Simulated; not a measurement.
# In2S6Rb4, r2SCAN: a self-consistent calculation at fixed positions

Program: an electronic-structure code (development build), plane waves with its own PAW datasets. The cell is a known structure type with other elements put in, then strained and with its atoms displaced. It was generated, and needn't be a real material.

## Input

Lengths are in Å, energies in eV and positions fractional. Keys for the starting density, mixing and convergence are left out.

```yaml
crystal:
  lattice:
    - [5.581535, 3.787444, 0.056615]
    - [5.780994, -4.075907, -0.062231]
    - [0.003115, -0.095327, -6.409473]
  atoms:
    - { symbol: In, position: [0.087961, 0.914828, 0.739867] }
    - { symbol: In, position: [0.906068, 0.094228, 0.241373] }
    - { symbol: S, position: [0.122397, 0.120127, 0.980315] }
    - { symbol: S, position: [0.851032, 0.878957, 0.499835] }
    - { symbol: S, position: [0.881979, 0.878965, 0.019907] }
    - { symbol: S, position: [0.130416, 0.115439, 0.498347] }
    - { symbol: S, position: [0.375054, 0.595282, 0.811776] }
    - { symbol: S, position: [0.618727, 0.388863, 0.319419] }
    - { symbol: Rb, position: [0.470011, 0.197657, 0.754734] }
    - { symbol: Rb, position: [0.495623, 0.807235, 0.243566] }
    - { symbol: Rb, position: [0.79209, 0.529772, 0.742164] }
    - { symbol: Rb, position: [0.203107, 0.473693, 0.23247] }
kpoints:
  mp_grid: { grid: [3, 3, 3], shift: [0.0, 0.5, 0.5] }
magnetization:
  spin_polarized: false
scf:
  occupations: { method: gaussian, width: 0.0178 }
  lower_state_search: "off"
hamiltonian:
  pseudopotentials: { kind: paw }
  xc: r2scan
basis:
  ecutwfc: 500
```

## Result

- Free energy: -29774.1217 eV per cell, -2481.1768 eV per atom (its zero depends on the PAW datasets)
- Energy extrapolated to zero smearing: -29774.1196 eV per cell
- Valence electrons: 98
- k-points at the start of the run: 14
- Spin: not polarised

Electrons near each atom are the smooth valence density's integral over a sphere (radii in Å: In 1.40, S 1.32, Rb 1.40). The spheres may overlap, only waves up to 11 Å⁻¹ are summed, and the values aren't ionic charges.

| Atom | Electrons |
|---|---|
| In 1 | 12.25 |
| In 2 | 12.28 |
| S 3 | 5.69 |
| S 4 | 5.56 |
| S 5 | 5.66 |
| S 6 | 5.72 |
| S 7 | 5.43 |
| S 8 | 5.44 |
| Rb 9 | 7.58 |
| Rb 10 | 7.55 |
| Rb 11 | 7.55 |
| Rb 12 | 7.56 |

Long-wave Fourier components of the smooth valence density, as its integral over the cell times exp(-iG·r), in electrons:

| h k l | d, Å | Re | Im |
|---|---|---|---|
| 0 1 0 | 6.617 | 16.1 | -0.72 |
| 0 0 1 | 6.407 | 0.51 | 0.09 |
| 1 0 0 | 6.310 | 14.7 | -1.03 |
| 1 1 0 | 5.676 | 19.6 | -0.13 |
| 0 1 1 | 4.662 | -5.71 | 1.13 |
| 1 0 -1 | 4.551 | -5.66 | -3.37 |
| 0 1 -1 | 4.546 | 4.80 | 1.62 |
| 1 0 1 | 4.443 | 6.60 | -3.09 |
| 1 1 -1 | 4.249 | 0.21 | 2.15 |
| 1 1 1 | 4.248 | 0.34 | 0.18 |
| 1 -1 0 | 3.927 | 20.0 | 0.10 |
| 1 2 0 | 3.478 | 12.4 | -1.16 |
| 1 -1 -1 | 3.393 | -27.8 | 1.77 |
| 2 1 0 | 3.343 | 12.1 | 0.21 |

This state isn't known to be the ground state.
